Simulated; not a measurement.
# Co2P2Er, revPBE +U: a self-consistent calculation at fixed positions

Program: an electronic-structure code (development build), plane waves with its own PAW datasets. The cell is a known structure type with other elements put in, at an estimated volume. It was generated, and needn't be a real material.

## Input

Lengths are in Å, energies in eV and positions fractional. Keys for the starting density, mixing and convergence are left out.

```yaml
crystal:
  lattice:
    - [0.0, 3.863607, 0.0]
    - [3.863607, 0.0, 0.0]
    - [1.931804, 1.931804, -4.704444]
  atoms:
    - { symbol: Co, position: [0.75, 0.25, 0.5] }
    - { symbol: Co, position: [0.25, 0.75, 0.5] }
    - { symbol: P, position: [0.375, 0.375, 0.25] }
    - { symbol: P, position: [0.625, 0.625, 0.75] }
    - { symbol: Er, position: [0.0, 0.0, 0.0] }
kpoints:
  mp_grid: { grid: [5, 5, 4], shift: [0.5, 0.5, 0.5] }
magnetization:
  spin_polarized: false
scf:
  occupations: { method: fermi_dirac }
hamiltonian:
  pseudopotentials: { kind: paw }
  xc: revpbe
  hubbard:
    projectors: all-electron-ortho-atomic
    sites:
      - { species: Co, l: d, u_eff: 1.08 }
      - { species: Er, l: f, u_eff: 6.64 }
basis:
  ecutwfc: 420
```

## Result

- Free energy: -23870.5984 eV per cell, -4774.1197 eV per atom (its zero depends on the PAW datasets)
- Energy extrapolated to zero smearing: -23870.5217 eV per cell
- Valence electrons: 66
- k-points at the start of the run: 50 (the crystal's symmetry wasn't imposed)
- Spin: not polarised

Electrons near each atom are the smooth valence density's integral over a sphere (radii in Å: Co 1.39, P 1.39, Er 1.40). The spheres may overlap, only waves up to 11 Å⁻¹ are summed, and the values aren't ionic charges.

| Atom | Electrons |
|---|---|
| Co 1 | 17.25 |
| Co 2 | 17.25 |
| P 3 | 5.05 |
| P 4 | 5.05 |
| Er 5 | 20.24 |

Eigenvalues of the Hubbard occupation matrices (for one spin):

- Co 1 3d: 0.73 0.80 0.82 0.82 0.85
- Co 2 3d: 0.73 0.80 0.82 0.82 0.85
- Er 5 4f: 0.00 0.98 0.98 0.98 0.99 0.99 0.99

Long-wave Fourier components of the smooth valence density, as the integral over the cell of the density times exp(-iG·r), in electrons:

| h k l | d, Å | Re | Im |
|---|---|---|---|
| 0 0 1 | 4.704 | -11.6 | 0.00 |
| 0 1 1 | 3.574 | 12.8 | 0.00 |
| 1 0 1 | 3.574 | 12.8 | 0.00 |
| 0 1 0 | 3.574 | 12.8 | 0.00 |
| 1 0 0 | 3.574 | 12.8 | 0.00 |
| 1 -1 0 | 2.732 | -7.53 | 0.00 |
| 1 1 1 | 2.732 | -7.54 | 0.00 |
| 0 1 2 | 2.435 | 13.9 | 0.00 |
| 1 0 2 | 2.435 | 13.9 | 0.00 |
| 0 1 -1 | 2.435 | 13.9 | 0.00 |
| 1 0 -1 | 2.435 | 13.9 | 0.00 |
| 1 1 2 | 2.362 | 34.1 | 0.00 |
| 1 -1 1 | 2.362 | 34.1 | 0.00 |
| 1 -1 -1 | 2.362 | 34.0 | 0.00 |

This state isn't known to be the ground state. Spin polarisation was switched off, and a magnetic state may lie much lower.
